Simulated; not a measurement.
# SiRb2F6, a composed functional: a self-consistent calculation at fixed positions

Program: an electronic-structure code (development build), plane waves with its own PAW datasets. The cell is a known structure type with other elements put in, then strained and with its atoms displaced. It was generated, and needn't be a real material.

## Input

Lengths are in Å, energies in eV and positions fractional. Keys for the starting density, mixing and convergence are left out.

```yaml
crystal:
  lattice:
    - [0.015283, 4.399254, 4.420296]
    - [4.379636, 0.012106, 4.423473]
    - [4.399635, 4.422431, -0.007894]
  atoms:
    - { symbol: Si, position: [0.98685, 0.027028, 0.992779] }
    - { symbol: Rb, position: [0.243962, 0.270578, 0.235467] }
    - { symbol: Rb, position: [0.778176, 0.730915, 0.75199] }
    - { symbol: F, position: [0.817583, 0.197411, 0.215143] }
    - { symbol: F, position: [0.245596, 0.780035, 0.204494] }
    - { symbol: F, position: [0.248972, 0.772761, 0.7912] }
    - { symbol: F, position: [0.792867, 0.189537, 0.815882] }
    - { symbol: F, position: [0.266839, 0.172812, 0.758727] }
    - { symbol: F, position: [0.765318, 0.798564, 0.208166] }
kpoints:
  mp_grid: { grid: [4, 4, 4], shift: [0.5, 0.0, 0.0] }
magnetization:
  spin_polarized: false
scf:
  occupations: { method: cold, width: 0.0242 }
  lower_state_search: "off"
hamiltonian:
  pseudopotentials: { kind: paw }
  xc:
    exchange: { pbe: { weight: 1.0, kappa: 0.894, mu: 0.1081 } }
    correlation: { pbe: { weight: 1.0, beta: 0.0794 } }
basis:
  ecutwfc: 420
```

## Result

- Free energy: -11799.1657 eV per cell, -1311.0184 eV per atom (its zero depends on the PAW datasets)
- Energy extrapolated to zero smearing: -11799.1657 eV per cell
- Valence electrons: 64
- k-points at the start of the run: 32
- Spin: not polarised

Electrons near each atom are the smooth valence density's integral over a sphere (radii in Å: Si 1.40, Rb 1.40, F 0.96). The spheres may overlap, only waves up to 11 Å⁻¹ are summed, and the values aren't ionic charges.

| Atom | Electrons |
|---|---|
| Si 1 | 5.06 |
| Rb 2 | 7.44 |
| Rb 3 | 7.44 |
| F 4 | 6.72 |
| F 5 | 6.63 |
| F 6 | 6.64 |
| F 7 | 6.77 |
| F 8 | 6.66 |
| F 9 | 6.65 |

Long-wave Fourier components of the smooth valence density, as its integral over the cell times exp(-iG·r), in electrons:

| h k l | d, Å | Re | Im |
|---|---|---|---|
| 0 0 1 | 5.105 | 12.4 | -0.07 |
| 1 1 1 | 5.093 | 10.8 | -0.50 |
| 0 1 0 | 5.074 | 12.2 | 0.99 |
| 1 0 0 | 5.069 | 8.05 | -0.95 |
| 1 1 0 | 4.426 | 3.19 | -0.91 |
| 1 0 1 | 4.405 | 3.89 | -0.23 |
| 0 1 1 | 4.382 | 3.37 | 1.33 |
| 0 1 -1 | 3.126 | 2.24 | -0.58 |
| 1 1 2 | 3.119 | 1.56 | 5.20 |
| 2 1 1 | 3.118 | -1.11 | -2.35 |
| 1 0 -1 | 3.115 | -0.18 | 2.60 |
| 1 2 1 | 3.112 | 2.01 | -1.69 |
| 1 -1 0 | 3.094 | -0.07 | 2.87 |
| 1 1 -1 | 2.670 | 1.68 | 0.57 |

This state isn't known to be the ground state.
